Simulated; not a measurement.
# Tl3Sc9B3, r2SCAN: a self-consistent calculation at fixed positions

Program: an electronic-structure code (development build), plane waves with its own PAW datasets. The cell is a slab in vacuum. It was generated, and needn't be a real material.

## Input

Lengths are in Å, energies in eV and positions fractional. Keys for the starting density, mixing and convergence are left out.

```yaml
crystal:
  lattice:
    - [4.42596, 0.0, 0.0]
    - [-0.084082, 4.351693, 0.0]
    - [0.0, 0.0, 20.948459]
  atoms:
    - { symbol: Tl, position: [0.025511, 0.956949, 0.062953] }
    - { symbol: Tl, position: [0.01406, 0.164568, 0.260094] }
    - { symbol: Tl, position: [0.971348, 0.235853, 0.486494] }
    - { symbol: Sc, position: [0.531908, 0.140308, 0.167999] }
    - { symbol: Sc, position: [0.492657, 0.236594, 0.369987] }
    - { symbol: Sc, position: [0.38383, 0.305833, 0.588168] }
    - { symbol: Sc, position: [0.503362, 0.49818, 0.049518] }
    - { symbol: Sc, position: [0.445813, 0.68594, 0.267856] }
    - { symbol: Sc, position: [0.482037, 0.823628, 0.485029] }
    - { symbol: Sc, position: [0.986682, 0.57294, 0.168522] }
    - { symbol: Sc, position: [0.930673, 0.72521, 0.383325] }
    - { symbol: Sc, position: [0.934405, 0.769076, 0.581986] }
    - { symbol: B, position: [0.478042, 0.652106, 0.148594] }
    - { symbol: B, position: [0.473782, 0.718259, 0.362935] }
    - { symbol: B, position: [0.467125, 0.832325, 0.595841] }
kpoints:
  mp_grid: { grid: [4, 4, 1], shift: [0.5, 0.0, 0.0] }
magnetization:
  spin_polarized: false
scf:
  occupations: { method: fermi_dirac, width: 0.0386 }
  lower_state_search: "off"
hamiltonian:
  pseudopotentials: { kind: paw }
  xc: r2scan
basis:
  ecutwfc: 500
```

## Result

- Free energy: -54109.0212 eV per cell, -3607.2681 eV per atom (its zero depends on the PAW datasets)
- Energy extrapolated to zero smearing: -54109.0041 eV per cell
- Valence electrons: 147
- k-points at the start of the run: 8
- Spin: not polarised

Electrons near each atom are the smooth valence density's integral over a sphere (radii in Å: Tl 1.40, Sc 1.40, B 1.15). The spheres may overlap, only waves up to 11 Å⁻¹ are summed, and the values aren't ionic charges.

| Atom | Electrons |
|---|---|
| Tl 1 | 11.45 |
| Tl 2 | 11.69 |
| Tl 3 | 11.68 |
| Sc 4 | 9.91 |
| Sc 5 | 9.85 |
| Sc 6 | 9.82 |
| Sc 7 | 9.53 |
| Sc 8 | 9.93 |
| Sc 9 | 9.71 |
| Sc 10 | 9.92 |
| Sc 11 | 9.81 |
| Sc 12 | 9.82 |
| B 13 | 3.09 |
| B 14 | 3.30 |
| B 15 | 3.02 |

Long-wave Fourier components of the smooth valence density, as its integral over the cell times exp(-iG·r), in electrons:

| h k l | d, Å | Re | Im |
|---|---|---|---|
| 0 0 1 | 20.948 | -29.6 | -59.9 |
| 0 0 2 | 10.474 | 16.4 | -24.7 |
| 0 0 3 | 6.983 | -10.3 | 2.56 |
| 0 0 4 | 5.237 | -2.64 | -18.2 |
| 1 0 0 | 4.425 | -1.86 | -2.10 |
| 0 1 0 | 4.352 | 2.17 | 3.68 |
| 1 0 1 | 4.330 | 1.98 | -0.03 |
| 1 0 -1 | 4.330 | -0.02 | -1.26 |
| 0 1 1 | 4.261 | -4.75 | 0.06 |
| 0 1 -1 | 4.261 | -3.38 | -0.65 |
| 0 0 5 | 4.190 | 11.0 | -3.50 |
| 1 0 2 | 4.076 | -1.79 | -0.27 |
| 1 0 -2 | 4.076 | 5.66 | 3.59 |
| 0 1 2 | 4.019 | 4.13 | 5.02 |

This state isn't known to be the ground state.
